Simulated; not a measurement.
# Nb4P4Pd, PBE: a self-consistent calculation at fixed positions

Program: an electronic-structure code (development build), plane waves with its own PAW datasets. The cell is a stack of two films. It was generated, and needn't be a real material.

## Input

Lengths are in Å, energies in eV and positions fractional. Keys for the starting density, mixing and convergence are left out.

```yaml
crystal:
  lattice:
    - [3.657705, 0.004191, -0.003466]
    - [-0.003528, -3.05675, -0.010727]
    - [-0.012487, 0.045901, 13.095567]
  atoms:
    - { symbol: Nb, position: [0.290844, 0.922516, 0.105241] }
    - { symbol: Nb, position: [0.793502, 0.444054, 0.53107] }
    - { symbol: Nb, position: [0.822072, 0.879123, 0.33063] }
    - { symbol: Nb, position: [0.308779, 0.432925, 0.757325] }
    - { symbol: P, position: [0.840272, 0.406321, 0.120746] }
    - { symbol: P, position: [0.289936, 0.81724, 0.543426] }
    - { symbol: P, position: [0.330033, 0.308263, 0.315984] }
    - { symbol: P, position: [0.876643, 0.962412, 0.767756] }
    - { symbol: Pd, position: [0.642216, 0.697023, 0.943871] }
kpoints:
  mp_grid: { grid: [5, 6, 2], shift: [0.5, 0.5, 0.0] }
magnetization:
  spin_polarized: false
scf:
  occupations: { method: fermi_dirac }
  lower_state_search: "off"
hamiltonian:
  pseudopotentials: { kind: paw }
  xc: pbe
basis:
  ecutwfc: 420
```

## Result

- Free energy: -28204.1102 eV per cell, -3133.7900 eV per atom (its zero depends on the PAW datasets)
- Energy extrapolated to zero smearing: -28204.0104 eV per cell
- Valence electrons: 90
- k-points at the start of the run: 30
- Spin: not polarised

Electrons near each atom are the smooth valence density's integral over a sphere (radii in Å: Nb 1.40, P 1.39, Pd 1.40). The spheres may overlap, only waves up to 11 Å⁻¹ are summed, and the values aren't ionic charges.

| Atom | Electrons |
|---|---|
| Nb 1 | 11.80 |
| Nb 2 | 11.91 |
| Nb 3 | 11.79 |
| Nb 4 | 11.80 |
| P 5 | 5.24 |
| P 6 | 5.34 |
| P 7 | 5.17 |
| P 8 | 5.31 |
| Pd 9 | 17.26 |

Long-wave Fourier components of the smooth valence density, as its integral over the cell times exp(-iG·r), in electrons:

| h k l | d, Å | Re | Im |
|---|---|---|---|
| 0 0 1 | 13.095 | 6.07 | 0.76 |
| 0 0 2 | 6.548 | 5.53 | 3.79 |
| 0 0 3 | 4.365 | 1.40 | -1.58 |
| 1 0 0 | 3.658 | -6.14 | 9.25 |
| 1 0 -1 | 3.525 | -13.5 | 2.05 |
| 1 0 1 | 3.521 | -8.55 | -8.61 |
| 0 0 4 | 3.274 | 5.42 | -9.76 |
| 1 0 -2 | 3.196 | 8.84 | 16.3 |
| 1 0 2 | 3.191 | -18.3 | 10.8 |
| 0 1 0 | 3.057 | -5.19 | 13.4 |
| 0 1 -1 | 2.981 | 1.09 | 24.2 |
| 0 1 1 | 2.972 | 5.82 | -2.20 |
| 1 0 -3 | 2.806 | 16.4 | 10.2 |
| 1 0 3 | 2.801 | -21.4 | 3.12 |

This state isn't known to be the ground state.
